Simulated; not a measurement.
# RuAgK2F6, PBE +U with spin-orbit coupling: a self-consistent calculation at fixed positions

Program: an electronic-structure code (development build), plane waves with its own PAW datasets. The cell is a known structure type with other elements put in, at an estimated volume. It was generated, and needn't be a real material.

## Input

Lengths are in Å, energies in eV and positions fractional. Keys for the starting density, mixing and convergence are left out.

```yaml
crystal:
  lattice:
    - [0.0, 4.3336662, 4.3336662]
    - [4.3336662, 0.0, 4.3336662]
    - [4.3336662, 4.3336662, 0.0]
  atoms:
    - { symbol: Ru, position: [0.0, 0.0, 0.0] }
    - { symbol: Ag, position: [0.5, 0.5, 0.5] }
    - { symbol: K, position: [0.25, 0.25, 0.25] }
    - { symbol: K, position: [0.75, 0.75, 0.75] }
    - { symbol: F, position: [0.768825504, 0.231174496, 0.231174496] }
    - { symbol: F, position: [0.231174496, 0.768825504, 0.768825504] }
    - { symbol: F, position: [0.231174496, 0.768825504, 0.231174496] }
    - { symbol: F, position: [0.768825504, 0.231174496, 0.768825504] }
    - { symbol: F, position: [0.231174496, 0.231174496, 0.768825504] }
    - { symbol: F, position: [0.768825504, 0.768825504, 0.231174496] }
kpoints:
  mp_grid: { grid: [4, 4, 4], shift: [0.0, 0.0, 0.0] }
magnetization:
  noncollinear: true
  spin_orbit: true
scf:
  occupations: { method: gaussian, width: 0.0136 }
hamiltonian:
  pseudopotentials: { kind: paw_fr }
  xc: pbe
  hubbard:
    projectors: all-electron-ortho-atomic
    sites: [{ species: Ru, l: d, u_eff: 1.82 }]
basis:
  ecutwfc: 420
```

## Result

- Free energy: -21400.6564 eV per cell, -2140.0656 eV per atom (its zero depends on the PAW datasets)
- Energy extrapolated to zero smearing: -21400.6539 eV per cell
- Valence electrons: 95
- k-points at the start of the run: 8
- Spin: spinor wavefunctions, with every site's spin moment under 0.01 μB

Electrons near each atom are the smooth valence density's integral over a sphere (radii in Å: Ru 1.40, Ag 1.40, K 1.40, F 0.96). The spheres may overlap, only waves up to 11 Å⁻¹ are summed, and the values aren't ionic charges.

| Atom | Electrons |
|---|---|
| Ru 1 | 15.42 |
| Ag 2 | 17.90 |
| K 3 | 7.78 |
| K 4 | 7.78 |
| F 5 | 6.71 |
| F 6 | 6.71 |
| F 7 | 6.71 |
| F 8 | 6.71 |
| F 9 | 6.71 |
| F 10 | 6.71 |

Eigenvalues of the Hubbard occupation matrices (spin and orbital together):

- Ru 1 4d: 0.29 0.29 0.29 0.29 0.61 0.61 0.99 0.99 0.99 0.99

Long-wave Fourier components of the smooth valence density, as its integral over the cell times exp(-iG·r), in electrons:

| h k l | d, Å | Re | Im |
|---|---|---|---|
| 0 0 1 | 5.004 | 1.36 | 0.00 |
| 0 1 0 | 5.004 | 1.36 | 0.00 |
| 1 0 0 | 5.004 | 1.36 | 0.00 |
| 1 1 1 | 5.004 | 1.36 | 0.00 |
| 0 1 1 | 4.334 | 27.5 | 0.00 |
| 1 0 1 | 4.334 | 27.5 | 0.00 |
| 1 1 0 | 4.334 | 27.5 | 0.00 |
| 0 1 -1 | 3.064 | 22.3 | 0.00 |
| 1 0 -1 | 3.064 | 22.3 | 0.00 |
| 1 1 2 | 3.064 | 22.3 | 0.00 |
| 1 2 1 | 3.064 | 22.3 | 0.00 |
| 1 -1 0 | 3.064 | 22.3 | 0.00 |
| 2 1 1 | 3.064 | 22.3 | 0.00 |
| 0 1 2 | 2.613 | -4.20 | 0.00 |

A later search on this cell and these settings reached a state 49 meV per atom lower, so the state above isn't the ground state.
